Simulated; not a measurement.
# Zr2Br2, a composed functional: a self-consistent calculation at fixed positions

Program: an electronic-structure code (development build), plane waves with its own PAW datasets. The cell is a slab in vacuum. It was generated, and needn't be a real material.

## Input

Lengths are in Å, energies in eV and positions fractional. Keys for the starting density, mixing and convergence are left out.

```yaml
crystal:
  lattice:
    - [3.509176, 0.0, 0.0]
    - [-1.778614, 2.994517, 0.0]
    - [0.0, 0.0, 23.12710582]
  atoms:
    - { symbol: Zr, position: [0.011832, 0.983421, 0.54709635] }
    - { symbol: Zr, position: [0.652117, 0.267578, 0.45505553] }
    - { symbol: Br, position: [0.368099, 0.612073, 0.3675341] }
    - { symbol: Br, position: [0.335932, 0.623448, 0.6324659] }
kpoints:
  mp_grid: { grid: [6, 6, 1], shift: [0.5, 0.5, 0.0] }
magnetization:
  spin_polarized: false
scf:
  occupations: { method: fermi_dirac, width: 0.0538 }
  lower_state_search: "off"
hamiltonian:
  pseudopotentials: { kind: paw }
  xc: { exchange: { rpbe: 0.76, rpw86: 0.24 }, correlation: pbesol }
efield:
  axis: 3
  dipole_correction: true
  amplitude: -0.187
basis:
  ecutwfc: 420
```

## Result

- Free energy: -14021.1847 eV per cell, -3505.2962 eV per atom (its zero depends on the PAW datasets)
- Energy extrapolated to zero smearing: -14021.1826 eV per cell
- Valence electrons: 38
- k-points at the start of the run: 18
- Spin: not polarised

Electrons near each atom are the smooth valence density's integral over a sphere (radii in Å: Zr 1.40, Br 1.40). The spheres may overlap, only waves up to 11 Å⁻¹ are summed, and the values aren't ionic charges.

| Atom | Electrons |
|---|---|
| Zr 1 | 10.05 |
| Zr 2 | 10.02 |
| Br 3 | 6.13 |
| Br 4 | 6.16 |

Long-wave Fourier components of the smooth valence density, as its integral over the cell times exp(-iG·r), in electrons:

| h k l | d, Å | Re | Im |
|---|---|---|---|
| 0 0 1 | 23.127 | -32.0 | 0.17 |
| 0 0 2 | 11.564 | 17.7 | -0.27 |
| 0 0 3 | 7.709 | -3.97 | 0.28 |
| 0 0 4 | 5.782 | -2.89 | -0.21 |
| 0 0 5 | 4.625 | 2.65 | 0.09 |
| 0 0 6 | 3.854 | 0.06 | 0.07 |
| 0 0 7 | 3.304 | -0.52 | -0.24 |
| 1 -1 0 | 3.038 | 0.87 | 0.69 |
| 1 0 0 | 3.017 | -0.92 | -0.16 |
| 1 -1 1 | 3.012 | -1.69 | 3.31 |
| 1 -1 -1 | 3.012 | -0.24 | -1.34 |
| 0 1 0 | 2.994 | 1.01 | -1.41 |
| 1 0 1 | 2.992 | 1.62 | 1.79 |
| 1 0 -1 | 2.992 | -1.79 | -4.13 |

This state isn't known to be the ground state.
